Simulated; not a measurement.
# Rh3Zr5Se2Ge2, a composed functional: a self-consistent calculation at fixed positions

Program: an electronic-structure code (development build), plane waves with its own PAW datasets. The cell is a stack of two films. It was generated, and needn't be a real material.

## Input

Lengths are in Å, energies in eV and positions fractional. Keys for the starting density, mixing and convergence are left out.

```yaml
crystal:
  lattice:
    - [3.467733, -0.073333, 0.020438]
    - [0.073333, -3.477322, 0.023928]
    - [0.108786, -0.127362, 19.279835]
  atoms:
    - { symbol: Rh, position: [0.200755, 0.781137, 0.035178] }
    - { symbol: Rh, position: [0.223465, 0.829485, 0.190575] }
    - { symbol: Rh, position: [0.220018, 0.81165, 0.352428] }
    - { symbol: Zr, position: [0.723083, 0.294038, 0.116173] }
    - { symbol: Zr, position: [0.696317, 0.277507, 0.268842] }
    - { symbol: Zr, position: [0.722083, 0.312922, 0.41812] }
    - { symbol: Zr, position: [0.412136, 0.732258, 0.671534] }
    - { symbol: Zr, position: [0.948668, 0.220001, 0.913195] }
    - { symbol: Se, position: [0.423977, 0.719071, 0.855164] }
    - { symbol: Se, position: [0.909357, 0.222245, 0.732397] }
    - { symbol: Ge, position: [0.934212, 0.738425, 0.544227] }
    - { symbol: Ge, position: [0.426647, 0.22914, 0.538753] }
kpoints:
  mp_grid: { grid: [5, 5, 1], shift: [0.5, 0.0, 0.0] }
magnetization:
  spin_polarized: false
scf:
  occupations: { method: fermi_dirac, width: 0.04 }
  lower_state_search: "off"
hamiltonian:
  pseudopotentials: { kind: paw }
  xc:
    exchange: { pbe: { weight: 1.0, kappa: 0.841, mu: 0.2338 } }
    correlation: lda
basis:
  ecutwfc: 420
```

## Result

- Free energy: -60295.5048 eV per cell, -5024.6254 eV per atom (its zero depends on the PAW datasets)
- Energy extrapolated to zero smearing: -60295.4801 eV per cell
- Valence electrons: 171
- k-points at the start of the run: 13
- Spin: not polarised

Electrons near each atom are the smooth valence density's integral over a sphere (radii in Å: Rh 1.40, Zr 1.40, Se 1.40, Ge 1.40). The spheres may overlap, only waves up to 11 Å⁻¹ are summed, and the values aren't ionic charges.

| Atom | Electrons |
|---|---|
| Rh 1 | 16.14 |
| Rh 2 | 16.42 |
| Rh 3 | 16.44 |
| Zr 4 | 10.06 |
| Zr 5 | 10.11 |
| Zr 6 | 10.23 |
| Zr 7 | 10.04 |
| Zr 8 | 10.02 |
| Se 9 | 15.28 |
| Se 10 | 15.25 |
| Ge 11 | 13.32 |
| Ge 12 | 13.44 |

Long-wave Fourier components of the smooth valence density, as its integral over the cell times exp(-iG·r), in electrons:

| h k l | d, Å | Re | Im |
|---|---|---|---|
| 0 0 1 | 19.278 | -4.72 | -6.25 |
| 0 0 2 | 9.639 | -2.09 | -2.58 |
| 0 0 3 | 6.426 | -7.25 | 2.06 |
| 0 0 4 | 4.819 | -2.98 | -8.41 |
| 0 0 5 | 3.856 | -11.4 | 14.9 |
| 0 1 0 | 3.475 | 7.85 | 13.8 |
| 1 0 0 | 3.465 | 3.58 | -15.9 |
| 0 1 1 | 3.428 | 8.41 | 4.20 |
| 1 0 1 | 3.417 | -4.62 | -10.6 |
| 0 1 -1 | 3.412 | -4.59 | 15.0 |
| 1 0 -1 | 3.404 | 12.6 | -9.42 |
| 0 1 2 | 3.283 | -3.50 | 1.46 |
| 1 0 2 | 3.272 | 1.18 | -6.67 |
| 0 1 -2 | 3.255 | -3.59 | 6.16 |

This state isn't known to be the ground state.
